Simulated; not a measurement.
# CdCrF6, r2SCAN: a self-consistent calculation at fixed positions

Program: an electronic-structure code (development build), plane waves with its own PAW datasets. The cell is strained, with displaced atoms. It was generated, and needn't be a real material.

## Input

Lengths are in Å, energies in eV and positions fractional. Keys for the starting density, mixing and convergence are left out.

```yaml
crystal:
  lattice:
    - [2.511661, 4.343343, 0.003011]
    - [-2.506278, 4.340236, -0.001111]
    - [0.001969, -2.893525, 4.564678]
  atoms:
    - { symbol: Cd, position: [0.447262, 0.538466, 0.492266] }
    - { symbol: Cr, position: [0.01515, 0.010819, 0.009311] }
    - { symbol: F, position: [0.220136, 0.643256, 0.809054] }
    - { symbol: F, position: [0.940649, 0.188098, 0.754031] }
    - { symbol: F, position: [0.607592, 0.940112, 0.777523] }
    - { symbol: F, position: [0.803739, 0.351459, 0.206925] }
    - { symbol: F, position: [0.064033, 0.775934, 0.244025] }
    - { symbol: F, position: [0.422766, 0.053431, 0.224376] }
kpoints:
  mp_grid: { grid: [4, 4, 4], shift: [0.5, 0.0, 0.0] }
magnetization:
  spin_polarized: true
scf:
  occupations: { method: fermi_dirac }
hamiltonian:
  pseudopotentials: { kind: paw }
  xc: r2scan
basis:
  ecutwfc: 500
```

## Result

- Free energy: -16512.1399 eV per cell, -2064.0175 eV per atom (its zero depends on the PAW datasets)
- Energy extrapolated to zero smearing: -16512.1334 eV per cell
- Valence electrons: 76
- k-points at the start of the run: 32
- Spin: collinear
- Total spin moment of the cell: about 2.0 μB

Electrons near each atom are the smooth valence density's integral over a sphere (radii in Å: Cd 1.40, Cr 1.40, F 0.96). The spheres may overlap, only waves up to 11 Å⁻¹ are summed, and the values aren't ionic charges. The spin moments are the program's own, from other spheres that don't overlap.

| Atom | Electrons | Spin moment, μB |
|---|---|---|
| Cd 1 | 18.77 | 0.00 |
| Cr 2 | 15.71 | 1.48 |
| F 3 | 6.81 | 0.01 |
| F 4 | 6.74 | 0.00 |
| F 5 | 6.74 | 0.02 |
| F 6 | 6.81 | 0.01 |
| F 7 | 6.79 | 0.00 |
| F 8 | 6.74 | 0.03 |

Long-wave Fourier components of the smooth valence density, as its integral over the cell times exp(-iG·r), in electrons:

| h k l | d, Å | Re | Im |
|---|---|---|---|
| 0 0 1 | 4.565 | 1.31 | -1.63 |
| 1 0 0 | 4.145 | 0.02 | -5.58 |
| 1 1 -1 | 4.138 | -2.22 | -2.77 |
| 0 1 0 | 4.138 | 2.93 | 3.58 |
| 0 1 -1 | 3.669 | 25.8 | -5.01 |
| 1 1 0 | 3.668 | 27.7 | 0.93 |
| 1 0 -1 | 3.667 | 24.2 | 3.54 |
| 1 0 1 | 2.692 | 19.5 | 2.77 |
| 1 1 -2 | 2.688 | 24.2 | -1.78 |
| 0 1 1 | 2.687 | 18.9 | -1.99 |
| 1 -1 0 | 2.509 | 2.12 | 7.83 |
| 2 1 -1 | 2.509 | 7.85 | 3.38 |
| 1 2 -1 | 2.506 | 5.65 | -5.30 |
| 0 1 -2 | 2.318 | -4.19 | 4.50 |

This state isn't known to be the ground state.
